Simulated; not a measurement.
# RuSiCu2S4, PBE with spin-orbit coupling: a self-consistent calculation at fixed positions

Program: an electronic-structure code (development build), plane waves with its own PAW datasets. The cell is a known structure type with other elements put in, at an estimated volume. It was generated, and needn't be a real material.

## Input

Lengths are in Å, energies in eV and positions fractional. Keys for the starting density, mixing and convergence are left out.

```yaml
crystal:
  lattice:
    - [0.0, 5.384405, 0.0]
    - [5.384405, 0.0, 0.0]
    - [2.692203, 2.692203, -5.27558]
  atoms:
    - { symbol: Ru, position: [0.0, 0.0, 0.0], spin: 2, spin_axis: [0.4138, 0.4138, -0.81088] }
    - { symbol: Si, position: [0.5, 0.5, 0.0] }
    - { symbol: Cu, position: [0.75, 0.25, 0.5], spin: -1, spin_axis: [0.4138, 0.4138, -0.81088] }
    - { symbol: Cu, position: [0.25, 0.75, 0.5], spin: 1, spin_axis: [0.4138, 0.4138, -0.81088] }
    - { symbol: S, position: [0.3931, 0.3931, 0.7534] }
    - { symbol: S, position: [0.6069, 0.1465, 0.2466] }
    - { symbol: S, position: [0.8535, 0.8535, 0.7534] }
    - { symbol: S, position: [0.1465, 0.6069, 0.2466] }
kpoints:
  mp_grid: { grid: [4, 4, 4], shift: [0.0, 0.0, 0.5] }
magnetization:
  noncollinear: true
  spin_orbit: true
scf:
  occupations: { method: gaussian, width: 0.0871 }
hamiltonian:
  pseudopotentials: { kind: paw_fr }
  xc: pbe
basis:
  ecutwfc: 420
```

## Result

- Free energy: -23377.0190 eV per cell, -2922.1274 eV per atom (its zero depends on the PAW datasets)
- Energy extrapolated to zero smearing: -23377.0120 eV per cell
- Valence electrons: 82
- k-points at the start of the run: 64
- Spin: spinor wavefunctions
- Total spin moment of the cell: about (1.6, 1.6, 0.0) μB

Electrons near each atom are the smooth valence density's integral over a sphere (radii in Å: Ru 1.40, Si 1.40, Cu 1.40, S 1.32). The spheres may overlap, only waves up to 11 Å⁻¹ are summed, and the values aren't ionic charges. The spin moments are the program's own, under a smooth weight round each atom that overlaps its neighbours', so an atom can show some of a neighbour's spin and they needn't add up to the total.

| Atom | Electrons | Spin moment (x, y, z), μB |
|---|---|---|
| Ru 1 | 14.97 | 0.97, 0.95, 0.00 |
| Si 2 | 3.88 | 0.04, 0.04, 0.00 |
| Cu 3 | 18.65 | 0.04, 0.02, 0.00 |
| Cu 4 | 18.65 | 0.02, 0.04, 0.00 |
| S 5 | 5.51 | 0.05, 0.05, 0.00 |
| S 6 | 5.51 | 0.05, 0.05, 0.00 |
| S 7 | 5.51 | 0.05, 0.05, 0.00 |
| S 8 | 5.51 | 0.05, 0.05, 0.00 |

Long-wave Fourier components of the smooth valence density, as its integral over the cell times exp(-iG·r), in electrons:

| h k l | d, Å | Re | Im |
|---|---|---|---|
| 0 0 1 | 5.276 | -18.2 | 0.00 |
| 0 1 1 | 4.796 | 9.05 | 0.00 |
| 1 0 1 | 4.796 | 9.05 | 0.00 |
| 0 1 0 | 4.796 | 9.05 | 0.00 |
| 1 0 0 | 4.796 | 9.05 | 0.00 |
| 1 -1 0 | 3.807 | -18.5 | 0.00 |
| 1 1 1 | 3.807 | -18.5 | 0.00 |
| 1 1 2 | 3.087 | 40.4 | -10.8 |
| 1 -1 1 | 3.087 | 40.4 | 10.8 |
| 1 -1 -1 | 3.087 | 40.4 | -10.8 |
| 1 1 0 | 3.087 | 40.4 | 10.8 |
| 0 1 2 | 2.945 | 9.43 | 0.00 |
| 1 0 2 | 2.945 | 9.43 | 0.00 |
| 0 1 -1 | 2.945 | 9.43 | 0.00 |

This state isn't known to be the ground state.
